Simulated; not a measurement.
# ErSi, PBE: a self-consistent calculation at fixed positions

Program: an electronic-structure code (development build), plane waves with its own PAW datasets. The cell is a known structure type with other elements put in, at an estimated volume. It was generated, and needn't be a real material.

## Input

Lengths are in Å, energies in eV and positions fractional. Keys for the starting density, mixing and convergence are left out.

```yaml
crystal:
  lattice:
    - [3.37656673, 0.0, 0.0]
    - [0.0, 3.37656673, 0.0]
    - [0.0, 0.0, 3.37656673]
  atoms:
    - { symbol: Er, position: [0.5, 0.5, 0.5], spin: 3, spin_axis: [1.0, 0.0, 0.0] }
    - { symbol: Si, position: [0.0, 0.0, 0.0] }
kpoints:
  mp_grid: { grid: [5, 5, 5], shift: [0.0, 0.0, 0.0] }
magnetization:
  noncollinear: true
  spin_orbit: false
  spin_spiral: { q: [-0.123, 0.236, -0.453] }
scf:
  occupations: { method: fermi_dirac }
hamiltonian:
  pseudopotentials: { kind: paw }
  xc: pbe
basis:
  ecutwfc: 420
```

## Result

- Free energy: -12723.8274 eV per cell, -6361.9137 eV per atom (its zero depends on the PAW datasets)
- Energy extrapolated to zero smearing: -12723.7480 eV per cell
- Valence electrons: 26
- k-points at the start of the run: 63
- Spin: spinor wavefunctions

Electrons near each atom are the smooth valence density's integral over a sphere (radii in Å: Er 1.40, Si 1.40). The spheres may overlap, only waves up to 11 Å⁻¹ are summed, and the values aren't ionic charges. The spin moments are the program's own, under a smooth weight round each atom that overlaps its neighbours', so an atom can show some of a neighbour's spin and they needn't add up to the total. Each is in the spiral's frame at its atom.

| Atom | Electrons | Spin moment (x, y, z), μB |
|---|---|---|
| Er 1 | 20.14 | 2.43, 0.00, 0.00 |
| Si 2 | 3.33 | 0.00, 0.00, 0.00 |

Long-wave Fourier components of the smooth valence density, as its integral over the cell times exp(-iG·r), in electrons:

| h k l | d, Å | Re | Im |
|---|---|---|---|
| 0 0 1 | 3.377 | -14.1 | 0.00 |
| 0 1 0 | 3.377 | -14.1 | 0.00 |
| 1 0 0 | 3.377 | -14.1 | 0.00 |
| 0 1 1 | 2.388 | 12.5 | 0.00 |
| 0 1 -1 | 2.388 | 12.5 | 0.00 |
| 1 0 1 | 2.388 | 12.5 | 0.00 |
| 1 0 -1 | 2.388 | 12.5 | 0.00 |
| 1 1 0 | 2.388 | 12.5 | 0.00 |
| 1 -1 0 | 2.388 | 12.5 | 0.00 |
| 1 1 1 | 1.950 | -10.0 | 0.00 |
| 1 1 -1 | 1.950 | -10.0 | 0.00 |
| 1 -1 1 | 1.950 | -10.0 | 0.00 |
| 1 -1 -1 | 1.950 | -10.0 | 0.00 |
| 0 0 2 | 1.688 | 8.00 | 0.00 |

This state isn't known to be the ground state. An open f shell has many self-consistent states, and a run often ends in a higher one.
